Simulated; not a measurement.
# AlSe3Lu, PBE: a self-consistent calculation at fixed positions

Program: an electronic-structure code (development build), plane waves with its own PAW datasets. The cell is a crystal's, with a point defect. It was generated, and needn't be a real material.

## Input

Lengths are in Å, energies in eV and positions fractional. Keys for the starting density, mixing and convergence are left out.

```yaml
crystal:
  lattice:
    - [4.766563, -0.001752, -0.022839]
    - [-0.001752, 4.74027, -0.004806]
    - [-0.022839, -0.004806, 4.753699]
  atoms:
    - { symbol: Al, position: [0.00384, 0.515515, 0.510079] }
    - { symbol: Se, position: [0.480221, 0.991117, 0.504105] }
    - { symbol: Se, position: [0.465554, 0.553007, 0.007487] }
    - { symbol: Lu, position: [0.988085, 0.037631, 0.980578] }
    - { symbol: Se, position: [0.504821, 0.445735, 0.47689] }
kpoints:
  mp_grid: { grid: [4, 4, 4], shift: [0.5, 0.0, 0.0] }
magnetization:
  spin_polarized: false
scf:
  occupations: { method: fermi_dirac }
  lower_state_search: "off"
hamiltonian:
  pseudopotentials: { kind: paw }
  xc: pbe
basis:
  ecutwfc: 420
```

## Result

- Free energy: -31675.2816 eV per cell, -6335.0563 eV per atom (its zero depends on the PAW datasets)
- Energy extrapolated to zero smearing: -31675.2160 eV per cell
- Valence electrons: 76
- k-points at the start of the run: 32
- Spin: not polarised

Electrons near each atom are the smooth valence density's integral over a sphere (radii in Å: Al 1.40, Se 1.40, Lu 1.40). The spheres may overlap, only waves up to 11 Å⁻¹ are summed, and the values aren't ionic charges.

| Atom | Electrons |
|---|---|
| Al 1 | 2.13 |
| Se 2 | 15.31 |
| Se 3 | 15.18 |
| Lu 4 | 22.63 |
| Se 5 | 15.76 |

Long-wave Fourier components of the smooth valence density, as its integral over the cell times exp(-iG·r), in electrons:

| h k l | d, Å | Re | Im |
|---|---|---|---|
| 1 0 0 | 4.766 | -17.6 | -2.66 |
| 0 0 1 | 4.753 | 5.83 | 0.46 |
| 0 1 0 | 4.740 | 6.75 | -4.04 |
| 1 0 -1 | 3.382 | 29.1 | -4.27 |
| 1 -1 0 | 3.362 | 25.6 | 6.59 |
| 0 1 -1 | 3.360 | 6.24 | -1.77 |
| 1 1 0 | 3.360 | 28.3 | -2.75 |
| 0 1 1 | 3.353 | 6.54 | 7.20 |
| 1 0 1 | 3.350 | 28.6 | 4.12 |
| 1 1 -1 | 2.754 | 26.0 | -4.83 |
| 1 -1 -1 | 2.752 | 26.0 | 14.8 |
| 1 -1 1 | 2.738 | 24.2 | 14.4 |
| 1 1 1 | 2.733 | 27.4 | -5.26 |
| 2 0 0 | 2.383 | 40.9 | 7.73 |

This state isn't known to be the ground state.
